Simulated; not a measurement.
# Bi4Ga2Nb10, PBEsol: a self-consistent calculation at fixed positions

Program: an electronic-structure code (development build), plane waves with its own PAW datasets. The cell is a known structure type with other elements put in, at an estimated volume. It was generated, and needn't be a real material.

## Input

Lengths are in Å, energies in eV and positions fractional. Keys for the starting density, mixing and convergence are left out.

```yaml
crystal:
  lattice:
    - [0.0, 0.0, 5.271173]
    - [5.389283, -5.389283, 2.635587]
    - [5.389283, 5.389283, -2.635587]
  atoms:
    - { symbol: Bi, position: [0.668, 0.5, 0.836] }
    - { symbol: Bi, position: [0.168, 0.164, 0.5] }
    - { symbol: Bi, position: [0.332, 0.5, 0.164] }
    - { symbol: Bi, position: [0.832, 0.836, 0.5] }
    - { symbol: Ga, position: [0.25, 0.0, 0.0] }
    - { symbol: Ga, position: [0.75, 0.0, 0.0] }
    - { symbol: Nb, position: [0.75, 0.5, 0.5] }
    - { symbol: Nb, position: [0.25, 0.5, 0.5] }
    - { symbol: Nb, position: [0.2204, 0.852, 0.2928] }
    - { symbol: Nb, position: [0.0724, 0.7072, 0.852] }
    - { symbol: Nb, position: [0.7796, 0.148, 0.7072] }
    - { symbol: Nb, position: [0.9276, 0.2928, 0.148] }
    - { symbol: Nb, position: [0.2796, 0.2928, 0.852] }
    - { symbol: Nb, position: [0.4276, 0.852, 0.7072] }
    - { symbol: Nb, position: [0.7204, 0.7072, 0.148] }
    - { symbol: Nb, position: [0.5724, 0.148, 0.2928] }
kpoints:
  mp_grid: { grid: [4, 3, 3], shift: [0.5, 0.5, 0.5] }
magnetization:
  spin_polarized: false
scf:
  occupations: { method: fermi_dirac }
  lower_state_search: "off"
hamiltonian:
  pseudopotentials: { kind: paw }
  xc: pbesol
basis:
  ecutwfc: 420
```

## Result

- Free energy: -101409.9363 eV per cell, -6338.1210 eV per atom (its zero depends on the PAW datasets)
- Energy extrapolated to zero smearing: -101409.7855 eV per cell
- Valence electrons: 216
- k-points at the start of the run: 12
- Spin: not polarised

Electrons near each atom are the smooth valence density's integral over a sphere (radii in Å: Bi 1.40, Ga 1.40, Nb 1.40). The spheres may overlap, only waves up to 11 Å⁻¹ are summed, and the values aren't ionic charges.

| Atom | Electrons |
|---|---|
| Bi 1 | 13.23 |
| Bi 2 | 13.23 |
| Bi 3 | 13.23 |
| Bi 4 | 13.23 |
| Ga 5 | 12.40 |
| Ga 6 | 12.40 |
| Nb 7 | 11.51 |
| Nb 8 | 11.51 |
| Nb 9 | 11.27 |
| Nb 10 | 11.27 |
| Nb 11 | 11.27 |
| Nb 12 | 11.27 |
| Nb 13 | 11.27 |
| Nb 14 | 11.27 |
| Nb 15 | 11.27 |
| Nb 16 | 11.27 |

Long-wave Fourier components of the smooth valence density, as its integral over the cell times exp(-iG·r), in electrons:

| h k l | d, Å | Re | Im |
|---|---|---|---|
| 0 0 1 | 7.622 | 3.54 | 0.00 |
| 0 1 0 | 7.622 | 3.54 | 0.00 |
| 0 1 1 | 5.389 | 5.91 | 0.00 |
| 0 1 -1 | 5.389 | 5.91 | 0.00 |
| 0 0 2 | 3.811 | 8.94 | 0.00 |
| 0 2 0 | 3.811 | 8.94 | 0.00 |
| 1 0 1 | 3.557 | -7.88 | 0.00 |
| 1 0 -2 | 3.557 | 7.88 | 0.00 |
| 1 2 0 | 3.557 | -7.88 | 0.00 |
| 1 -1 0 | 3.557 | 7.88 | 0.00 |
| 1 -1 -1 | 3.557 | -7.88 | 0.00 |
| 1 1 1 | 3.557 | 7.88 | 0.00 |
| 1 1 -2 | 3.557 | -7.88 | 0.00 |
| 1 2 -1 | 3.557 | 7.88 | 0.00 |

This state isn't known to be the ground state.
